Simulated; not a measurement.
# I6Si2, HSE06: a self-consistent calculation at fixed positions

Program: an electronic-structure code (development build), plane waves with its own PAW datasets. The cell is strained, with displaced atoms. It was generated, and needn't be a real material.

## Input

Lengths are in Å, energies in eV and positions fractional. Keys for the starting density, mixing and convergence are left out.

```yaml
crystal:
  lattice:
    - [7.262262, -0.127775, 0.21606]
    - [-3.741788, 6.228663, 0.012859]
    - [-3.44407, 2.263498, 7.412962]
  atoms:
    - { symbol: I, position: [0.373927, 0.218057, 0.262703] }
    - { symbol: I, position: [0.764876, 0.917509, 0.247056] }
    - { symbol: I, position: [0.09035, 0.603932, 0.264043] }
    - { symbol: I, position: [0.59047, 0.742692, 0.744236] }
    - { symbol: I, position: [0.219214, 0.082716, 0.763745] }
    - { symbol: I, position: [0.897074, 0.419583, 0.724629] }
    - { symbol: Si, position: [0.05888, 0.948098, 0.160712] }
    - { symbol: Si, position: [0.926668, 0.066303, 0.815256] }
kpoints:
  mp_grid: { grid: [2, 2, 1], shift: [0, 0, 0] }
magnetization:
  spin_polarized: false
scf:
  occupations: { method: fermi_dirac, width: 0.0106 }
hamiltonian:
  pseudopotentials: { kind: paw }
  xc: hse06
basis:
  ecutwfc: 420
```

## Result

The hybrid ran on the mesh above. Its free energy and density were then corrected to a 3×3×3 mesh, by adding the change that a PBE run showed between the two meshes.

- Free energy: -46380.0392 eV per cell, -5797.5049 eV per atom (its zero depends on the PAW datasets)
- Valence electrons: 110
- k-points at the start of the run: 4
- Spin: not polarised

Electrons near each atom are the smooth valence density's integral over a sphere (radii in Å: I 1.40, Si 1.40). The spheres may overlap, only waves up to 11 Å⁻¹ are summed, and the values aren't ionic charges.

| Atom | Electrons |
|---|---|
| I 1 | 15.24 |
| I 2 | 15.18 |
| I 3 | 15.17 |
| I 4 | 15.13 |
| I 5 | 15.24 |
| I 6 | 15.12 |
| Si 7 | 3.78 |
| Si 8 | 3.63 |

Long-wave Fourier components of the smooth valence density, as its integral over the cell times exp(-iG·r), in electrons:

| h k l | d, Å | Re | Im |
|---|---|---|---|
| 0 0 1 | 7.466 | -0.95 | 0.00 |
| 1 -1 -1 | 6.059 | 9.24 | -1.31 |
| 1 0 0 | 6.040 | 10.8 | -1.11 |
| 0 1 0 | 5.877 | 8.35 | 1.89 |
| 1 -1 0 | 5.603 | 9.12 | -2.17 |
| 0 1 1 | 5.491 | 9.38 | -4.06 |
| 1 0 -1 | 5.233 | 8.24 | 0.19 |
| 1 0 1 | 4.296 | -6.09 | -2.18 |
| 1 -1 -2 | 4.135 | -8.71 | -1.65 |
| 0 1 -1 | 4.062 | 2.73 | 4.35 |
| 0 0 2 | 3.733 | -71.6 | 0.70 |
| 1 -1 1 | 3.718 | 1.83 | 1.41 |
| 0 1 2 | 3.695 | -2.96 | 1.28 |
| 1 -2 -1 | 3.631 | -31.8 | -1.27 |

This state isn't known to be the ground state.
